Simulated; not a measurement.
# Ga9Ru3Tm3, r2SCAN +U: a self-consistent calculation at fixed positions

Program: an electronic-structure code (development build), plane waves with its own PAW datasets. The cell is strained, with displaced atoms. It was generated, and needn't be a real material.

## Input

Lengths are in Å, energies in eV and positions fractional. Keys for the starting density, mixing and convergence are left out.

```yaml
crystal:
  lattice:
    - [6.289748, -0.016133, 0.096558]
    - [-0.016133, 6.317325, 0.028757]
    - [0.096558, 0.028757, 6.255459]
  symmetry: { detect: false, time_reversal: true }
  atoms:
    - { symbol: Ga, position: [0.525085, 0.496175, 0.49903] }
    - { symbol: Ga, position: [0.205815, 0.217808, 0.249303] }
    - { symbol: Ga, position: [0.789225, 0.231534, 0.200418] }
    - { symbol: Ga, position: [0.763006, 0.805844, 0.238737] }
    - { symbol: Ga, position: [0.21717, 0.782079, 0.209262] }
    - { symbol: Ga, position: [0.204746, 0.775311, 0.795253] }
    - { symbol: Ga, position: [0.768592, 0.773551, 0.832883] }
    - { symbol: Ga, position: [0.798494, 0.2052, 0.810765] }
    - { symbol: Ga, position: [0.204633, 0.209981, 0.776076] }
    - { symbol: Ru, position: [0.502537, 0.006964, 0.991479] }
    - { symbol: Ru, position: [0.992826, 0.471048, 0.030708] }
    - { symbol: Ru, position: [0.999748, 0.045711, 0.523259] }
    - { symbol: Tm, position: [0.996003, 0.503583, 0.4998] }
    - { symbol: Tm, position: [0.50757, 0.991279, 0.502369] }
    - { symbol: Tm, position: [0.457632, 0.482353, 0.983118] }
kpoints:
  mp_grid: { grid: [3, 3, 3], shift: [0.0, 0.5, 0.5] }
magnetization:
  spin_polarized: false
scf:
  occupations: { method: fermi_dirac, width: 0.0195 }
hamiltonian:
  pseudopotentials: { kind: paw }
  xc: r2scan
  hubbard:
    projectors: all-electron-ortho-atomic
    sites: [{ species: Ru, l: d, u_eff: 2.45 }]
basis:
  ecutwfc: 500
```

## Result

- Free energy: -90549.1924 eV per cell, -6036.6128 eV per atom (its zero depends on the PAW datasets)
- Energy extrapolated to zero smearing: -90549.1613 eV per cell
- Valence electrons: 234
- k-points at the start of the run: 14
- Spin: not polarised

Electrons near each atom are the smooth valence density's integral over a sphere (radii in Å: Ga 1.40, Ru 1.40, Tm 1.40). The spheres may overlap, only waves up to 11 Å⁻¹ are summed, and the values aren't ionic charges.

| Atom | Electrons |
|---|---|
| Ga 1 | 11.96 |
| Ga 2 | 12.46 |
| Ga 3 | 12.63 |
| Ga 4 | 12.28 |
| Ga 5 | 12.19 |
| Ga 6 | 12.23 |
| Ga 7 | 12.30 |
| Ga 8 | 12.56 |
| Ga 9 | 12.49 |
| Ru 10 | 15.47 |
| Ru 11 | 15.55 |
| Ru 12 | 15.49 |
| Tm 13 | 21.05 |
| Tm 14 | 21.04 |
| Tm 15 | 21.09 |

Eigenvalues of the Hubbard occupation matrices (for one spin):

- Ru 10 4d: 0.66 0.71 0.72 0.83 0.85
- Ru 11 4d: 0.67 0.72 0.74 0.81 0.86
- Ru 12 4d: 0.66 0.71 0.74 0.82 0.85

Long-wave Fourier components of the smooth valence density, as its integral over the cell times exp(-iG·r), in electrons:

| h k l | d, Å | Re | Im |
|---|---|---|---|
| 0 1 0 | 6.317 | 1.39 | -8.32 |
| 1 0 0 | 6.287 | 3.59 | -0.59 |
| 0 0 1 | 6.253 | 4.40 | 0.46 |
| 1 0 1 | 4.504 | -13.8 | -3.42 |
| 1 -1 0 | 4.468 | -17.6 | 12.4 |
| 0 1 1 | 4.465 | -15.2 | 2.77 |
| 1 1 0 | 4.444 | -18.5 | -3.78 |
| 0 1 -1 | 4.424 | -15.8 | -2.30 |
| 1 0 -1 | 4.367 | -17.6 | 0.46 |
| 1 1 1 | 3.672 | 12.6 | 15.3 |
| 1 -1 1 | 3.662 | 6.13 | 7.96 |
| 1 -1 -1 | 3.609 | 4.49 | -2.12 |
| 1 1 -1 | 3.575 | 13.8 | 4.50 |
| 0 2 0 | 3.159 | 18.3 | 2.26 |

This state isn't known to be the ground state.
